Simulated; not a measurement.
# Zn4Ce4, r2SCAN: a self-consistent calculation at fixed positions

Program: an electronic-structure code (development build), plane waves with its own PAW datasets. The cell is a slab in vacuum. It was generated, and needn't be a real material.

## Input

Lengths are in Å, energies in eV and positions fractional. Keys for the starting density, mixing and convergence are left out.

```yaml
crystal:
  lattice:
    - [3.631748, 0.0, 0.0]
    - [-0.277284, -4.963472, 0.0]
    - [0.0, 0.0, 20.711341]
  atoms:
    - { symbol: Zn, position: [0.988197, 0.736805, 0.046356] }
    - { symbol: Zn, position: [0.979799, 0.210198, 0.189084] }
    - { symbol: Zn, position: [0.045971, 0.793233, 0.318373] }
    - { symbol: Zn, position: [0.942675, 0.398243, 0.437452] }
    - { symbol: Ce, position: [0.458425, 0.292216, 0.072564] }
    - { symbol: Ce, position: [0.491808, 0.804683, 0.182744] }
    - { symbol: Ce, position: [0.56377, 0.355585, 0.321461] }
    - { symbol: Ce, position: [0.459871, 0.794302, 0.452076] }
kpoints:
  mp_grid: { grid: [5, 4, 1], shift: [0.0, 0.0, 0.0] }
magnetization:
  spin_polarized: false
scf:
  occupations: { method: fermi_dirac }
  lower_state_search: standard
hamiltonian:
  pseudopotentials: { kind: paw }
  xc: r2scan
basis:
  ecutwfc: 500
```

## Result

- Free energy: -39658.9220 eV per cell, -4957.3653 eV per atom (its zero depends on the PAW datasets)
- Energy extrapolated to zero smearing: -39658.5420 eV per cell
- Valence electrons: 96
- k-points at the start of the run: 11
- Spin: not polarised

Electrons near each atom are the smooth valence density's integral over a sphere (radii in Å: Zn 1.40, Ce 1.40). The spheres may overlap, only waves up to 11 Å⁻¹ are summed, and the values aren't ionic charges.

| Atom | Electrons |
|---|---|
| Zn 1 | 11.18 |
| Zn 2 | 11.44 |
| Zn 3 | 11.32 |
| Zn 4 | 11.45 |
| Ce 5 | 9.37 |
| Ce 6 | 9.40 |
| Ce 7 | 9.36 |
| Ce 8 | 9.38 |

Long-wave Fourier components of the smooth valence density, as its integral over the cell times exp(-iG·r), in electrons:

| h k l | d, Å | Re | Im |
|---|---|---|---|
| 0 0 1 | 20.711 | -1.04 | -59.7 |
| 0 0 2 | 10.356 | 3.51 | 0.56 |
| 0 0 3 | 6.904 | -0.47 | -23.4 |
| 0 0 4 | 5.178 | 0.81 | 0.98 |
| 0 1 0 | 4.963 | -6.23 | 5.30 |
| 0 1 1 | 4.827 | 6.53 | 0.24 |
| 0 1 -1 | 4.827 | 5.60 | -1.30 |
| 0 1 2 | 4.476 | -13.0 | -2.43 |
| 0 1 -2 | 4.476 | -4.07 | 13.1 |
| 0 0 5 | 4.142 | 1.41 | -14.5 |
| 0 1 3 | 4.030 | -3.55 | 19.4 |
| 0 1 -3 | 4.030 | -6.36 | 0.13 |
| 1 0 0 | 3.626 | 13.4 | 1.58 |
| 0 1 4 | 3.583 | 11.8 | 7.60 |

This state isn't known to be the ground state.
